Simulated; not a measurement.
# Na2Sb2O6S, a composed functional: a self-consistent calculation at fixed positions

Program: an electronic-structure code (development build), plane waves with its own PAW datasets. The cell is a crystal's, with a point defect. It was generated, and needn't be a real material.

## Input

Lengths are in Å, energies in eV and positions fractional. Keys for the starting density, mixing and convergence are left out.

```yaml
crystal:
  lattice:
    - [2.831112, 4.931895, 0.16414]
    - [-2.807851, 4.918466, 0.118168]
    - [0.038303, -3.120162, 5.713559]
  atoms:
    - { symbol: Na, position: [0.626698, 0.644453, 0.881593] }
    - { symbol: Na, position: [0.321641, 0.357695, 0.114161] }
    - { symbol: Sb, position: [0.811011, 0.847026, 0.527377] }
    - { symbol: Sb, position: [0.206868, 0.144557, 0.472569] }
    - { symbol: O, position: [0.824254, 0.969724, 0.263365] }
    - { symbol: O, position: [0.385586, 0.871105, 0.277873] }
    - { symbol: O, position: [0.00529, 0.409835, 0.278681] }
    - { symbol: O, position: [0.177527, 0.986827, 0.735242] }
    - { symbol: O, position: [0.544064, 0.175458, 0.760339] }
    - { symbol: O, position: [0.935248, 0.574385, 0.684462] }
    - { symbol: S, position: [0.882005, 0.048679, 0.018637] }
kpoints:
  mp_grid: { grid: [4, 4, 3], shift: [0.0, 0.5, 0.0] }
magnetization:
  spin_polarized: false
scf:
  occupations: { method: cold, width: 0.0711 }
  lower_state_search: "off"
hamiltonian:
  pseudopotentials: { kind: paw }
  xc: { exchange: r2scan, correlation: pbe }
total_charge: -1
basis:
  ecutwfc: 500
```

## Result

- Free energy: -20276.6305 eV per cell, -1843.3300 eV per atom (its zero depends on the PAW datasets)
- Energy extrapolated to zero smearing: -20276.6312 eV per cell
- Valence electrons: 91
- k-points at the start of the run: 24
- Spin: not polarised

Electrons near each atom are the smooth valence density's integral over a sphere (radii in Å: Na 1.40, Sb 1.40, O 0.95, S 1.32). The spheres may overlap, only waves up to 11 Å⁻¹ are summed, and the values aren't ionic charges.

| Atom | Electrons |
|---|---|
| Na 1 | 8.27 |
| Na 2 | 8.26 |
| Sb 3 | 13.41 |
| Sb 4 | 14.06 |
| O 5 | 5.63 |
| O 6 | 5.94 |
| O 7 | 5.75 |
| O 8 | 5.58 |
| O 9 | 5.69 |
| O 10 | 5.78 |
| S 11 | 5.39 |

Long-wave Fourier components of the smooth valence density, as its integral over the cell times exp(-iG·r), in electrons:

| h k l | d, Å | Re | Im |
|---|---|---|---|
| 0 0 1 | 5.800 | -12.6 | -0.62 |
| 1 0 0 | 4.770 | 7.97 | 0.87 |
| 0 1 0 | 4.719 | 15.8 | -0.71 |
| 1 1 -1 | 4.665 | 13.2 | 1.33 |
| 1 1 0 | 4.390 | -20.3 | -0.60 |
| 0 1 -1 | 4.232 | -7.71 | -1.53 |
| 1 0 -1 | 4.195 | -4.57 | 5.12 |
| 1 0 1 | 3.323 | -20.1 | -1.85 |
| 0 1 1 | 3.272 | -19.6 | -3.97 |
| 1 1 -2 | 3.171 | -21.9 | 0.47 |
| 1 1 1 | 2.920 | 14.3 | 2.97 |
| 0 0 2 | 2.900 | -4.47 | -0.21 |
| 2 1 -1 | 2.840 | 16.7 | 1.47 |
| 1 2 -1 | 2.830 | 20.3 | -1.20 |

This state isn't known to be the ground state.
